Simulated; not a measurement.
# Hg2Bi4S8Zn, a composed functional: a self-consistent calculation at fixed positions

Program: an electronic-structure code (development build), plane waves with its own PAW datasets. The cell is a crystal's, with a point defect. It was generated, and needn't be a real material.

## Input

Lengths are in Å, energies in eV and positions fractional. Keys for the starting density, mixing and convergence are left out.

```yaml
crystal:
  lattice:
    - [0.025131, 4.136696, -0.066825]
    - [6.948437, -2.024492, 0.009565]
    - [-0.396889, 2.26831, -12.22481]
  atoms:
    - { symbol: Hg, position: [0.997633, 0.998849, 0.996059] }
    - { symbol: Hg, position: [0.008128, 0.504905, 0.500228] }
    - { symbol: Bi, position: [0.236844, 0.084884, 0.631317] }
    - { symbol: Bi, position: [0.77321, 0.919296, 0.369615] }
    - { symbol: Bi, position: [0.347688, 0.569759, 0.860917] }
    - { symbol: Bi, position: [0.649116, 0.431604, 0.141639] }
    - { symbol: S, position: [0.684107, 0.303141, 0.939142] }
    - { symbol: S, position: [0.310916, 0.696446, 0.064408] }
    - { symbol: S, position: [0.009256, 0.82143, 0.829125] }
    - { symbol: S, position: [0.999961, 0.17136, 0.175476] }
    - { symbol: S, position: [0.627555, 0.821266, 0.571339] }
    - { symbol: S, position: [0.366744, 0.182948, 0.431107] }
    - { symbol: S, position: [0.839288, 0.364599, 0.676482] }
    - { symbol: S, position: [0.155291, 0.642739, 0.324451] }
    - { symbol: Zn, position: [0.609078, 0.529781, 0.366613] }
kpoints:
  mp_grid: { grid: [5, 3, 2], shift: [0.5, 0.5, 0.0] }
magnetization:
  spin_polarized: false
scf:
  occupations: { method: fermi_dirac, width: 0.039 }
  lower_state_search: "off"
hamiltonian:
  pseudopotentials: { kind: paw }
  xc: { exchange: { slater: 0.85, rpbe: 0.15 }, correlation: lyp }
basis:
  ecutwfc: 420
```

## Result

- Free energy: -85214.9677 eV per cell, -5680.9978 eV per atom (its zero depends on the PAW datasets)
- Energy extrapolated to zero smearing: -85214.9515 eV per cell
- Valence electrons: 160
- k-points at the start of the run: 16
- Spin: not polarised

Electrons near each atom are the smooth valence density's integral over a sphere (radii in Å: Hg 1.40, Bi 1.40, S 1.32, Zn 1.40). The spheres may overlap, only waves up to 11 Å⁻¹ are summed, and the values aren't ionic charges.

| Atom | Electrons |
|---|---|
| Hg 1 | 18.59 |
| Hg 2 | 18.76 |
| Bi 3 | 12.69 |
| Bi 4 | 12.80 |
| Bi 5 | 12.68 |
| Bi 6 | 12.72 |
| S 7 | 5.18 |
| S 8 | 5.18 |
| S 9 | 5.30 |
| S 10 | 5.23 |
| S 11 | 5.23 |
| S 12 | 5.27 |
| S 13 | 5.22 |
| S 14 | 5.50 |
| Zn 15 | 11.75 |

Long-wave Fourier components of the smooth valence density, as its integral over the cell times exp(-iG·r), in electrons:

| h k l | d, Å | Re | Im |
|---|---|---|---|
| 0 0 1 | 12.188 | -8.64 | -8.33 |
| 0 1 0 | 6.957 | -12.8 | 2.72 |
| 0 1 -1 | 6.123 | 10.2 | -9.44 |
| 0 0 2 | 6.094 | 29.2 | 11.5 |
| 0 1 1 | 5.965 | 12.6 | 6.65 |
| 0 1 -2 | 4.655 | 26.4 | 9.36 |
| 0 1 2 | 4.516 | -16.5 | -8.29 |
| 0 0 3 | 4.063 | 6.77 | -3.97 |
| 1 0 1 | 3.940 | 20.7 | 2.09 |
| 1 -1 1 | 3.923 | 14.7 | -3.75 |
| 1 0 0 | 3.912 | 16.5 | 5.12 |
| 1 -1 0 | 3.874 | 16.9 | -4.69 |
| 1 -1 2 | 3.609 | -17.9 | 10.1 |
| 1 0 2 | 3.605 | 14.8 | -6.66 |

This state isn't known to be the ground state.
